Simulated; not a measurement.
# Ni2Zn6Bi6S6O4, a composed functional +U: a self-consistent calculation at fixed positions

Program: an electronic-structure code (development build), plane waves with its own PAW datasets. The cell is a stack of two films. It was generated, and needn't be a real material.

## Input

Lengths are in Å, energies in eV and positions fractional. Keys for the starting density, mixing and convergence are left out.

```yaml
crystal:
  lattice:
    - [3.656869, -0.08417, -0.003419]
    - [-0.08417, 3.932926, -0.010574]
    - [-0.026504, -0.081967, 29.88988]
  atoms:
    - { symbol: Ni, position: [0.364165, 0.330839, 0.150401] }
    - { symbol: Ni, position: [0.875192, 0.872099, 0.030629] }
    - { symbol: Zn, position: [0.82615, 0.40589, 0.212638] }
    - { symbol: Zn, position: [0.283683, 0.852622, 0.209839] }
    - { symbol: Zn, position: [0.819084, 0.374242, 0.088404] }
    - { symbol: Zn, position: [0.369554, 0.862702, 0.088515] }
    - { symbol: Zn, position: [0.842534, 0.876943, 0.14501] }
    - { symbol: Zn, position: [0.302166, 0.34073, 0.034347] }
    - { symbol: Bi, position: [0.154558, 0.198071, 0.531988] }
    - { symbol: Bi, position: [0.132076, 0.188107, 0.697971] }
    - { symbol: Bi, position: [0.0864, 0.158609, 0.299034] }
    - { symbol: Bi, position: [0.117939, 0.223615, 0.921234] }
    - { symbol: Bi, position: [0.614141, 0.694831, 0.791173] }
    - { symbol: Bi, position: [0.655578, 0.684588, 0.437658] }
    - { symbol: S, position: [0.106969, 0.139702, 0.401893] }
    - { symbol: S, position: [0.174664, 0.240834, 0.828271] }
    - { symbol: S, position: [0.626739, 0.71004, 0.925167] }
    - { symbol: S, position: [0.669854, 0.696116, 0.296819] }
    - { symbol: S, position: [0.634665, 0.691131, 0.647558] }
    - { symbol: S, position: [0.627776, 0.717096, 0.578806] }
    - { symbol: O, position: [0.588982, 0.246294, 0.490927] }
    - { symbol: O, position: [0.151905, 0.696984, 0.486764] }
    - { symbol: O, position: [0.586277, 0.200377, 0.738399] }
    - { symbol: O, position: [0.184777, 0.724919, 0.744726] }
kpoints:
  mp_grid: { grid: [5, 5, 1], shift: [0.0, 0.0, 0.5] }
magnetization:
  spin_polarized: false
scf:
  occupations: { method: cold, width: 0.2319 }
  lower_state_search: "off"
hamiltonian:
  pseudopotentials: { kind: paw }
  xc: { exchange: { rpbe: 0.1, pbe: 0.9 }, correlation: vwn5 }
  hubbard:
    projectors: all-electron-ortho-atomic
    sites: [{ species: Ni, l: d, u: 6.08, j: 0.58 }]
basis:
  ecutwfc: 420
```

## Result

- Free energy: -114652.3706 eV per cell, -4777.1821 eV per atom (its zero depends on the PAW datasets)
- Energy extrapolated to zero smearing: -114652.3727 eV per cell
- Valence electrons: 258
- k-points at the start of the run: 13
- Spin: not polarised

Electrons near each atom are the smooth valence density's integral over a sphere (radii in Å: Ni 1.38, Zn 1.40, Bi 1.40, S 1.32, O 0.95). The spheres may overlap, only waves up to 11 Å⁻¹ are summed, and the values aren't ionic charges.

| Atom | Electrons |
|---|---|
| Ni 1 | 17.78 |
| Ni 2 | 17.60 |
| Zn 3 | 11.32 |
| Zn 4 | 11.35 |
| Zn 5 | 11.63 |
| Zn 6 | 11.64 |
| Zn 7 | 11.54 |
| Zn 8 | 11.41 |
| Bi 9 | 12.80 |
| Bi 10 | 12.76 |
| Bi 11 | 12.92 |
| Bi 12 | 12.75 |
| Bi 13 | 12.73 |
| Bi 14 | 12.65 |
| S 15 | 5.34 |
| S 16 | 5.38 |
| S 17 | 5.46 |
| S 18 | 5.55 |
| S 19 | 5.44 |
| S 20 | 5.45 |
| O 21 | 5.74 |
| O 22 | 5.67 |
| O 23 | 5.73 |
| O 24 | 5.72 |

Eigenvalues of the Hubbard occupation matrices (for one spin):

- Ni 1 3d: 0.91 0.91 0.93 0.95 0.96
- Ni 2 3d: 0.90 0.93 0.93 0.95 0.96

Long-wave Fourier components of the smooth valence density, as its integral over the cell times exp(-iG·r), in electrons:

| h k l | d, Å | Re | Im |
|---|---|---|---|
| 0 0 1 | 29.890 | 32.6 | -29.6 |
| 0 0 2 | 14.945 | 2.77 | -40.4 |
| 0 0 3 | 9.963 | -27.5 | -36.0 |
| 0 0 4 | 7.472 | 23.4 | 2.81 |
| 0 0 5 | 5.978 | -20.6 | 1.81 |
| 0 0 6 | 4.982 | -4.93 | -5.78 |
| 0 0 7 | 4.270 | -4.09 | -23.6 |
| 0 1 0 | 3.930 | 6.39 | -11.8 |
| 0 1 -1 | 3.899 | 5.46 | -0.75 |
| 0 1 1 | 3.894 | 1.04 | -2.36 |
| 0 1 -2 | 3.806 | 7.28 | 4.02 |
| 0 1 2 | 3.796 | -1.32 | 1.77 |
| 0 0 8 | 3.736 | -30.8 | -33.9 |
| 0 1 -3 | 3.663 | 0.14 | -1.10 |

This state isn't known to be the ground state.
